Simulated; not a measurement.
# Cd2Zn4, a composed functional: a self-consistent calculation at fixed positions

Program: an electronic-structure code (development build), plane waves with its own PAW datasets. The cell is a known structure type with other elements put in, then strained and with its atoms displaced. It was generated, and needn't be a real material.

## Input

Lengths are in Å, energies in eV and positions fractional. Keys for the starting density, mixing and convergence are left out.

```yaml
crystal:
  lattice:
    - [-2.345363, 3.734448, 3.732707]
    - [4.676232, -0.041875, 0.032883]
    - [2.277062, 3.74873, -3.788685]
  atoms:
    - { symbol: Cd, position: [0.312934, 0.043224, 0.165224] }
    - { symbol: Cd, position: [0.701016, 0.954593, 0.806596] }
    - { symbol: Zn, position: [0.277536, 0.406373, 0.597038] }
    - { symbol: Zn, position: [0.906149, 0.297695, 0.276724] }
    - { symbol: Zn, position: [0.716811, 0.653943, 0.416938] }
    - { symbol: Zn, position: [0.089123, 0.676597, 0.807292] }
kpoints:
  mp_grid: { grid: [4, 5, 4], shift: [0.5, 0.0, 0.0] }
magnetization:
  spin_polarized: false
scf:
  occupations: { method: fermi_dirac }
  lower_state_search: "off"
hamiltonian:
  pseudopotentials: { kind: paw }
  xc: { exchange: pbe, correlation: vwn5 }
basis:
  ecutwfc: 420
```

## Result

- Free energy: -30029.3244 eV per cell, -5004.8874 eV per atom (its zero depends on the PAW datasets)
- Energy extrapolated to zero smearing: -30029.2808 eV per cell
- Valence electrons: 88
- k-points at the start of the run: 40
- Spin: not polarised

Electrons near each atom are the smooth valence density's integral over a sphere (radii in Å: Cd 1.40, Zn 1.40). The spheres may overlap, only waves up to 11 Å⁻¹ are summed, and the values aren't ionic charges.

| Atom | Electrons |
|---|---|
| Cd 1 | 18.63 |
| Cd 2 | 18.67 |
| Zn 3 | 11.16 |
| Zn 4 | 11.16 |
| Zn 5 | 11.14 |
| Zn 6 | 11.08 |

Long-wave Fourier components of the smooth valence density, as its integral over the cell times exp(-iG·r), in electrons:

| h k l | d, Å | Re | Im |
|---|---|---|---|
| 0 0 1 | 5.355 | -0.94 | 1.57 |
| 1 0 0 | 5.277 | 1.71 | 0.71 |
| 0 1 0 | 4.000 | 9.63 | 2.22 |
| 1 -1 0 | 3.997 | -2.46 | 4.43 |
| 1 -1 -1 | 3.951 | 7.38 | -8.12 |
| 0 1 1 | 3.933 | 5.29 | -0.49 |
| 1 0 -1 | 3.776 | 6.06 | -5.66 |
| 1 0 1 | 3.741 | -6.18 | -4.59 |
| 0 1 -1 | 2.773 | 33.9 | 2.95 |
| 1 -1 1 | 2.764 | -32.0 | -6.13 |
| 1 1 0 | 2.730 | -20.5 | 2.38 |
| 2 -1 0 | 2.727 | -32.5 | 4.43 |
| 1 -1 -2 | 2.719 | 27.5 | -0.51 |
| 2 -1 -1 | 2.718 | -33.7 | -0.49 |

This state isn't known to be the ground state.
